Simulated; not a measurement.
# S4Re4I4, r2SCAN: a self-consistent calculation at fixed positions

Program: an electronic-structure code (development build), plane waves with its own PAW datasets. The cell is a known structure type with other elements put in, then strained and with its atoms displaced. It was generated, and needn't be a real material.

## Input

Lengths are in Å, energies in eV and positions fractional. Keys for the starting density, mixing and convergence are left out.

```yaml
crystal:
  lattice:
    - [8.306673, 0.067496, -0.108888]
    - [0.08025, 10.102517, -0.107145]
    - [-0.052399, -0.043366, 3.883708]
  atoms:
    - { symbol: S, position: [0.845756, 0.049075, 0.234658] }
    - { symbol: S, position: [0.16417, 0.943475, 0.738278] }
    - { symbol: S, position: [0.327569, 0.452145, 0.286061] }
    - { symbol: S, position: [0.666766, 0.56036, 0.742077] }
    - { symbol: Re, position: [0.119781, 0.125038, 0.233625] }
    - { symbol: Re, position: [0.886089, 0.875824, 0.778286] }
    - { symbol: Re, position: [0.602704, 0.386473, 0.251571] }
    - { symbol: Re, position: [0.384766, 0.624424, 0.73755] }
    - { symbol: I, position: [0.497415, 0.825065, 0.221123] }
    - { symbol: I, position: [0.47802, 0.178044, 0.769035] }
    - { symbol: I, position: [0.014575, 0.674822, 0.246885] }
    - { symbol: I, position: [0.990012, 0.326381, 0.747496] }
kpoints:
  mp_grid: { grid: [2, 2, 5], shift: [0.0, 0.0, 0.0] }
magnetization:
  spin_polarized: false
scf:
  occupations: { method: fermi_dirac, width: 0.0471 }
  lower_state_search: "off"
hamiltonian:
  pseudopotentials: { kind: paw }
  xc: r2scan
basis:
  ecutwfc: 500
```

## Result

- Free energy: -77248.0881 eV per cell, -6437.3407 eV per atom (its zero depends on the PAW datasets)
- Energy extrapolated to zero smearing: -77248.0066 eV per cell
- Valence electrons: 152
- k-points at the start of the run: 12
- Spin: not polarised

Electrons near each atom are the smooth valence density's integral over a sphere (radii in Å: S 1.32, Re 1.40, I 1.40). The spheres may overlap, only waves up to 11 Å⁻¹ are summed, and the values aren't ionic charges.

| Atom | Electrons |
|---|---|
| S 1 | 5.27 |
| S 2 | 5.22 |
| S 3 | 5.29 |
| S 4 | 5.22 |
| Re 5 | 13.16 |
| Re 6 | 13.21 |
| Re 7 | 13.18 |
| Re 8 | 13.22 |
| I 9 | 15.05 |
| I 10 | 15.02 |
| I 11 | 15.04 |
| I 12 | 15.03 |

Long-wave Fourier components of the smooth valence density, as its integral over the cell times exp(-iG·r), in electrons:

| h k l | d, Å | Re | Im |
|---|---|---|---|
| 0 1 0 | 10.100 | -1.03 | 1.22 |
| 1 0 0 | 8.304 | -0.20 | -4.35 |
| 1 1 0 | 6.464 | 10.3 | -0.80 |
| 1 -1 0 | 6.365 | 11.9 | -0.68 |
| 0 2 0 | 5.050 | -16.7 | 0.09 |
| 1 2 0 | 4.345 | -22.6 | 2.03 |
| 1 -2 0 | 4.285 | 22.0 | 2.15 |
| 2 0 0 | 4.152 | 49.0 | 3.44 |
| 0 0 1 | 3.882 | 4.78 | 0.06 |
| 2 1 0 | 3.861 | -18.7 | 1.93 |
| 2 -1 0 | 3.819 | 16.3 | 2.83 |
| 0 1 -1 | 3.650 | -5.39 | 0.85 |
| 0 1 1 | 3.598 | 15.5 | 1.15 |
| 1 0 -1 | 3.553 | 0.93 | 1.21 |

This state isn't known to be the ground state.
